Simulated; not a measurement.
# Ba3P3Na3H, r2SCAN: a self-consistent calculation at fixed positions

Program: an electronic-structure code (development build), plane waves with its own PAW datasets. The cell is a crystal's, with a point defect. It was generated, and needn't be a real material.

## Input

Lengths are in Å, energies in eV and positions fractional. Keys for the starting density, mixing and convergence are left out.

```yaml
crystal:
  lattice:
    - [3.945543, 6.862362, -0.038427]
    - [-3.900842, 6.836554, -0.032551]
    - [-0.003461, -0.024133, 4.720377]
  atoms:
    - { symbol: Ba, position: [0.58596, 0.388535, 0.535445] }
    - { symbol: Ba, position: [0.402685, 0.041377, 0.523687] }
    - { symbol: Ba, position: [0.019549, 0.553948, 0.521528] }
    - { symbol: P, position: [0.351743, 0.336403, 0.957932] }
    - { symbol: P, position: [0.659931, 0.660846, 0.981353] }
    - { symbol: Na, position: [0.2664, 0.756249, 0.988009] }
    - { symbol: Na, position: [0.758543, 0.994605, 0.008496] }
    - { symbol: Na, position: [0.996737, 0.233234, 0.958936] }
    - { symbol: P, position: [0.002433, 0.001832, 0.503882] }
    - { symbol: H, position: [0.329196, 0.334149, 0.334247] }
kpoints:
  mp_grid: { grid: [3, 3, 4], shift: [0.5, 0.5, 0.0] }
magnetization:
  spin_polarized: false
scf:
  occupations: { method: fermi_dirac }
  lower_state_search: "off"
hamiltonian:
  pseudopotentials: { kind: paw }
  xc: r2scan
basis:
  ecutwfc: 500
```

## Result

- Free energy: -24659.5173 eV per cell, -2465.9517 eV per atom (its zero depends on the PAW datasets)
- Energy extrapolated to zero smearing: -24659.4838 eV per cell
- Valence electrons: 73
- k-points at the start of the run: 19
- Spin: not polarised

Electrons near each atom are the smooth valence density's integral over a sphere (radii in Å: Ba 1.40, P 1.39, Na 1.40, H 0.66). The spheres may overlap, only waves up to 11 Å⁻¹ are summed, and the values aren't ionic charges.

| Atom | Electrons |
|---|---|
| Ba 1 | 7.44 |
| Ba 2 | 7.44 |
| Ba 3 | 7.40 |
| P 4 | 4.55 |
| P 5 | 4.33 |
| Na 6 | 8.32 |
| Na 7 | 8.31 |
| Na 8 | 8.33 |
| P 9 | 4.35 |
| H 10 | 0.69 |

Long-wave Fourier components of the smooth valence density, as its integral over the cell times exp(-iG·r), in electrons:

| h k l | d, Å | Re | Im |
|---|---|---|---|
| 1 1 0 | 6.849 | 3.15 | 1.60 |
| 1 0 0 | 6.828 | 1.46 | -1.83 |
| 0 1 0 | 6.789 | 2.99 | -4.90 |
| 0 0 1 | 4.720 | 7.67 | 5.97 |
| 2 1 0 | 3.958 | -4.31 | -5.29 |
| 1 2 0 | 3.935 | -0.92 | 4.60 |
| 1 -1 0 | 3.923 | -2.81 | 4.95 |
| 1 1 -1 | 3.905 | 5.19 | -2.89 |
| 1 0 -1 | 3.894 | 3.47 | 1.15 |
| 0 1 -1 | 3.883 | 4.42 | 4.91 |
| 1 0 1 | 3.871 | 4.67 | 2.41 |
| 0 1 1 | 3.869 | 8.01 | 2.68 |
| 1 1 1 | 3.868 | 9.69 | -1.82 |
| 2 2 0 | 3.425 | 1.72 | -3.42 |

This state isn't known to be the ground state.
